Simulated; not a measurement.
# Cu2N4, a composed functional: a self-consistent calculation at fixed positions

Program: an electronic-structure code (development build), plane waves with its own PAW datasets. The cell is a known structure type with other elements put in, at an estimated volume. It was generated, and needn't be a real material.

## Input

Lengths are in Å, energies in eV and positions fractional. Keys for the starting density, mixing and convergence are left out.

```yaml
crystal:
  lattice:
    - [2.81691973, 0.0, 0.0]
    - [0.0, 3.71131308, 0.0]
    - [0.0, 0.0, 4.5054004]
  atoms:
    - { symbol: Cu, position: [0.0, 0.0, 0.0], spin: 1.0 }
    - { symbol: Cu, position: [0.5, 0.5, 0.5], spin: -1.0 }
    - { symbol: "N", position: [0.0, 0.203, 0.375] }
    - { symbol: "N", position: [0.5, 0.297, 0.875] }
    - { symbol: "N", position: [0.0, 0.797, 0.625] }
    - { symbol: "N", position: [0.5, 0.703, 0.125] }
kpoints:
  mp_grid: { grid: [6, 5, 4], shift: [0, 0, 0] }
magnetization:
  spin_polarized: true
scf:
  occupations: { method: gaussian, width: 0.0201 }
hamiltonian:
  pseudopotentials: { kind: paw }
  xc:
    exchange: hjs_pbesol
    correlation: pbesol
    exx: { coeff: 0.318, omega: 0.185 }
basis:
  ecutwfc: 420
```

## Result

- Free energy: -14711.1140 eV per cell, -2451.8523 eV per atom (its zero depends on the PAW datasets)
- Energy extrapolated to zero smearing: -14711.1140 eV per cell
- Valence electrons: 58
- k-points at the start of the run: 44
- Spin: collinear
- Total spin moment of the cell: about -0.2 μB

Electrons near each atom are the smooth valence density's integral over a sphere (radii in Å: Cu 1.40, N 1.02). The spheres may overlap, only waves up to 11 Å⁻¹ are summed, and the values aren't ionic charges. The spin moments are the program's own, from other spheres that don't overlap.

| Atom | Electrons | Spin moment, μB |
|---|---|---|
| Cu 1 | 20.66 | 0.24 |
| Cu 2 | 20.66 | -0.38 |
| N 3 | 4.80 | -0.06 |
| N 4 | 4.80 | 0.03 |
| N 5 | 4.80 | -0.06 |
| N 6 | 4.80 | 0.03 |

Long-wave Fourier components of the smooth valence density, as its integral over the cell times exp(-iG·r), in electrons:

| h k l | d, Å | Re | Im |
|---|---|---|---|
| 0 1 1 | 2.865 | 25.8 | 0.00 |
| 0 1 -1 | 2.865 | 25.7 | 0.00 |
| 1 0 1 | 2.389 | 18.3 | 0.00 |
| 1 0 -1 | 2.389 | 18.3 | 0.00 |
| 0 0 2 | 2.253 | 24.6 | 0.00 |
| 1 1 0 | 2.244 | 27.3 | 0.00 |
| 1 -1 0 | 2.244 | 27.3 | 0.00 |
| 1 1 1 | 2.009 | -5.44 | 0.00 |
| 1 1 -1 | 2.009 | 5.43 | 0.00 |
| 1 -1 1 | 2.009 | 5.43 | 0.00 |
| 1 -1 -1 | 2.009 | -5.44 | 0.00 |
| 0 1 2 | 1.926 | 7.24 | 0.00 |
| 0 1 -2 | 1.926 | -7.24 | 0.00 |
| 0 2 0 | 1.856 | 15.2 | 0.00 |

This state isn't known to be the ground state.
